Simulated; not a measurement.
# Rb2Bi2Cl2O4, PBE: a self-consistent calculation at fixed positions

Program: an electronic-structure code (development build), plane waves with its own PAW datasets. The cell is a known structure type with other elements put in, at an estimated volume. It was generated, and needn't be a real material.

## Input

Lengths are in Å, energies in eV and positions fractional. Keys for the starting density, mixing and convergence are left out.

```yaml
crystal:
  lattice:
    - [-5.770421, 0.0, 0.0]
    - [0.0, -5.717095, 0.0]
    - [2.88521, 0.0, 6.370844]
  atoms:
    - { symbol: Rb, position: [0.385, 0.75, 0.77] }
    - { symbol: Rb, position: [0.615, 0.25, 0.23] }
    - { symbol: Bi, position: [0.09, 0.75, 0.18] }
    - { symbol: Bi, position: [0.91, 0.25, 0.82] }
    - { symbol: Cl, position: [0.75, 0.75, 0.5] }
    - { symbol: Cl, position: [0.25, 0.25, 0.5] }
    - { symbol: O, position: [0.75, 0.0, 0.0] }
    - { symbol: O, position: [0.25, 0.5, 0.0] }
    - { symbol: O, position: [0.25, 0.0, 0.0] }
    - { symbol: O, position: [0.75, 0.5, 0.0] }
kpoints:
  mp_grid: { grid: [4, 3, 3], shift: [0.5, 0.0, 0.5] }
magnetization:
  spin_polarized: false
scf:
  occupations: { method: methfessel_paxton, width: 0.0267 }
  lower_state_search: "off"
hamiltonian:
  pseudopotentials: { kind: paw }
  xc: pbe
basis:
  ecutwfc: 420
```

## Result

- Free energy: -35755.5546 eV per cell, -3575.5555 eV per atom (its zero depends on the PAW datasets)
- Energy extrapolated to zero smearing: -35755.5538 eV per cell
- Valence electrons: 86
- k-points at the start of the run: 12
- Spin: not polarised

Electrons near each atom are the smooth valence density's integral over a sphere (radii in Å: Rb 1.40, Bi 1.40, Cl 1.28, O 0.95). The spheres may overlap, only waves up to 11 Å⁻¹ are summed, and the values aren't ionic charges.

| Atom | Electrons |
|---|---|
| Rb 1 | 7.59 |
| Rb 2 | 7.59 |
| Bi 3 | 12.56 |
| Bi 4 | 12.56 |
| Cl 5 | 6.16 |
| Cl 6 | 6.16 |
| O 7 | 5.49 |
| O 8 | 5.49 |
| O 9 | 5.49 |
| O 10 | 5.49 |

Long-wave Fourier components of the smooth valence density, as its integral over the cell times exp(-iG·r), in electrons:

| h k l | d, Å | Re | Im |
|---|---|---|---|
| 0 0 1 | 6.371 | 23.1 | 0.00 |
| 1 0 0 | 5.256 | 9.34 | 0.00 |
| 1 0 -1 | 5.256 | 9.34 | 0.00 |
| 0 1 1 | 4.255 | 6.84 | 0.00 |
| 0 1 -1 | 4.255 | -6.84 | 0.00 |
| 1 1 0 | 3.869 | 8.26 | 0.00 |
| 1 1 -1 | 3.869 | -8.26 | 0.00 |
| 1 -1 0 | 3.869 | -8.26 | 0.00 |
| 1 -1 -1 | 3.869 | 8.26 | 0.00 |
| 1 0 1 | 3.421 | 3.29 | 0.00 |
| 1 0 -2 | 3.421 | 3.29 | 0.00 |
| 0 0 2 | 3.185 | 6.79 | 0.00 |
| 1 1 1 | 2.935 | 28.7 | 0.00 |
| 1 1 -2 | 2.935 | -28.7 | 0.00 |

This state isn't known to be the ground state.
